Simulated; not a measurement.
# Au4Be4, r2SCAN with spin-orbit coupling: a self-consistent calculation at fixed positions

Program: an electronic-structure code (development build), plane waves with its own PAW datasets. The cell is strained, with displaced atoms. It was generated, and needn't be a real material.

## Input

Lengths are in Å, energies in eV and positions fractional. Keys for the starting density, mixing and convergence are left out.

```yaml
crystal:
  lattice:
    - [4.763171, -0.012602, 0.001095]
    - [-0.012602, 4.710344, 0.106125]
    - [0.001095, 0.106125, 4.453577]
  atoms:
    - { symbol: Au, position: [0.135333, 0.153278, 0.15512] }
    - { symbol: Au, position: [0.333706, 0.856187, 0.647863] }
    - { symbol: Au, position: [0.644225, 0.34519, 0.854608] }
    - { symbol: Au, position: [0.839867, 0.662584, 0.341364] }
    - { symbol: Be, position: [0.833949, 0.840071, 0.846633] }
    - { symbol: Be, position: [0.674241, 0.156475, 0.334111] }
    - { symbol: Be, position: [0.361794, 0.664748, 0.151368] }
    - { symbol: Be, position: [0.146747, 0.354478, 0.644804] }
kpoints:
  mp_grid: { grid: [4, 4, 4], shift: [0.0, 0.0, 0.0] }
magnetization:
  noncollinear: true
  spin_orbit: true
scf:
  occupations: { method: methfessel_paxton, width: 0.0161 }
hamiltonian:
  pseudopotentials: { kind: paw_fr }
  xc: r2scan
basis:
  ecutwfc: 500
```

## Result

- Free energy: -52928.5126 eV per cell, -6616.0641 eV per atom (its zero depends on the PAW datasets)
- Energy extrapolated to zero smearing: -52928.5126 eV per cell
- Valence electrons: 84
- k-points at the start of the run: 36
- Spin: spinor wavefunctions, with every site's spin moment under 0.01 μB

Electrons near each atom are the smooth valence density's integral over a sphere (radii in Å: Au 1.40, Be 1.31). The spheres may overlap, only waves up to 11 Å⁻¹ are summed, and the values aren't ionic charges.

| Atom | Electrons |
|---|---|
| Au 1 | 18.16 |
| Au 2 | 18.14 |
| Au 3 | 18.14 |
| Au 4 | 18.18 |
| Be 5 | 2.10 |
| Be 6 | 2.19 |
| Be 7 | 2.06 |
| Be 8 | 2.06 |

Long-wave Fourier components of the smooth valence density, as its integral over the cell times exp(-iG·r), in electrons:

| h k l | d, Å | Re | Im |
|---|---|---|---|
| 1 0 0 | 4.763 | 1.18 | 0.48 |
| 0 1 0 | 4.706 | 1.58 | -0.05 |
| 0 0 1 | 4.450 | 0.52 | -1.20 |
| 1 -1 0 | 3.357 | 1.77 | -22.5 |
| 1 1 0 | 3.339 | 1.63 | -22.0 |
| 0 1 1 | 3.311 | -0.62 | -22.6 |
| 1 0 1 | 3.253 | 1.92 | -20.8 |
| 1 0 -1 | 3.251 | -2.16 | 23.9 |
| 0 1 -1 | 3.161 | -1.97 | -22.1 |
| 1 -1 -1 | 2.723 | 5.74 | 23.4 |
| 1 1 1 | 2.715 | 7.62 | 22.1 |
| 1 -1 1 | 2.639 | 9.87 | -21.7 |
| 1 1 -1 | 2.629 | 9.45 | -20.5 |
| 2 0 0 | 2.382 | -12.1 | -1.73 |

This state isn't known to be the ground state.
